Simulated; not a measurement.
# Na4Cd8, PBEsol: a self-consistent calculation at fixed positions

Program: an electronic-structure code (development build), plane waves with its own PAW datasets. The cell is a known structure type with other elements put in, then strained and with its atoms displaced. It was generated, and needn't be a real material.

## Input

Lengths are in Å, energies in eV and positions fractional. Keys for the starting density, mixing and convergence are left out.

```yaml
crystal:
  lattice:
    - [5.560581, -0.034719, 0.014116]
    - [-2.810358, 4.782815, 0.139928]
    - [0.023458, 0.282059, 9.510107]
  atoms:
    - { symbol: Na, position: [0.320492, 0.6668, 0.568602] }
    - { symbol: Na, position: [0.692725, 0.330764, 0.064024] }
    - { symbol: Na, position: [0.32149, 0.669777, 0.922583] }
    - { symbol: Na, position: [0.673283, 0.353741, 0.427213] }
    - { symbol: Cd, position: [0.012177, 0.005364, 0.49798] }
    - { symbol: Cd, position: [0.990097, 0.012084, 0.99372] }
    - { symbol: Cd, position: [0.170304, 0.357868, 0.273353] }
    - { symbol: Cd, position: [0.809099, 0.15042, 0.740703] }
    - { symbol: Cd, position: [0.663251, 0.826448, 0.248081] }
    - { symbol: Cd, position: [0.83072, 0.661042, 0.749028] }
    - { symbol: Cd, position: [0.179865, 0.825916, 0.239867] }
    - { symbol: Cd, position: [0.354561, 0.190335, 0.763275] }
kpoints:
  mp_grid: { grid: [4, 4, 2], shift: [0.5, 0.5, 0.5] }
magnetization:
  spin_polarized: false
scf:
  occupations: { method: fermi_dirac }
  lower_state_search: "off"
hamiltonian:
  pseudopotentials: { kind: paw }
  xc: pbesol
basis:
  ecutwfc: 420
```

## Result

- Free energy: -71376.2000 eV per cell, -5948.0167 eV per atom (its zero depends on the PAW datasets)
- Energy extrapolated to zero smearing: -71376.1208 eV per cell
- Valence electrons: 196
- k-points at the start of the run: 16
- Spin: not polarised

Electrons near each atom are the smooth valence density's integral over a sphere (radii in Å: Na 1.40, Cd 1.40). The spheres may overlap, only waves up to 11 Å⁻¹ are summed, and the values aren't ionic charges.

| Atom | Electrons |
|---|---|
| Na 1 | 8.34 |
| Na 2 | 8.34 |
| Na 3 | 8.35 |
| Na 4 | 8.35 |
| Cd 5 | 18.88 |
| Cd 6 | 18.86 |
| Cd 7 | 18.97 |
| Cd 8 | 18.92 |
| Cd 9 | 18.93 |
| Cd 10 | 18.94 |
| Cd 11 | 18.91 |
| Cd 12 | 18.95 |

Long-wave Fourier components of the smooth valence density, as its integral over the cell times exp(-iG·r), in electrons:

| h k l | d, Å | Re | Im |
|---|---|---|---|
| 0 0 1 | 9.497 | -1.02 | 1.11 |
| 1 -1 0 | 4.828 | 29.1 | 2.91 |
| 1 0 0 | 4.774 | 31.1 | 1.38 |
| 0 1 0 | 4.759 | 29.6 | 0.45 |
| 0 0 2 | 4.748 | -46.6 | 5.78 |
| 0 1 1 | 4.362 | 22.8 | 3.47 |
| 1 -1 -1 | 4.349 | -21.7 | -3.72 |
| 1 0 1 | 4.327 | -21.0 | 0.01 |
| 1 -1 1 | 4.260 | 17.5 | 1.40 |
| 1 0 -1 | 4.207 | 18.2 | 4.36 |
| 0 1 -1 | 4.155 | -16.5 | -1.63 |
| 0 1 2 | 3.468 | 15.4 | -7.27 |
| 1 -1 -2 | 3.430 | 9.58 | -6.92 |
| 1 0 2 | 3.428 | 19.1 | -1.84 |

This state isn't known to be the ground state.
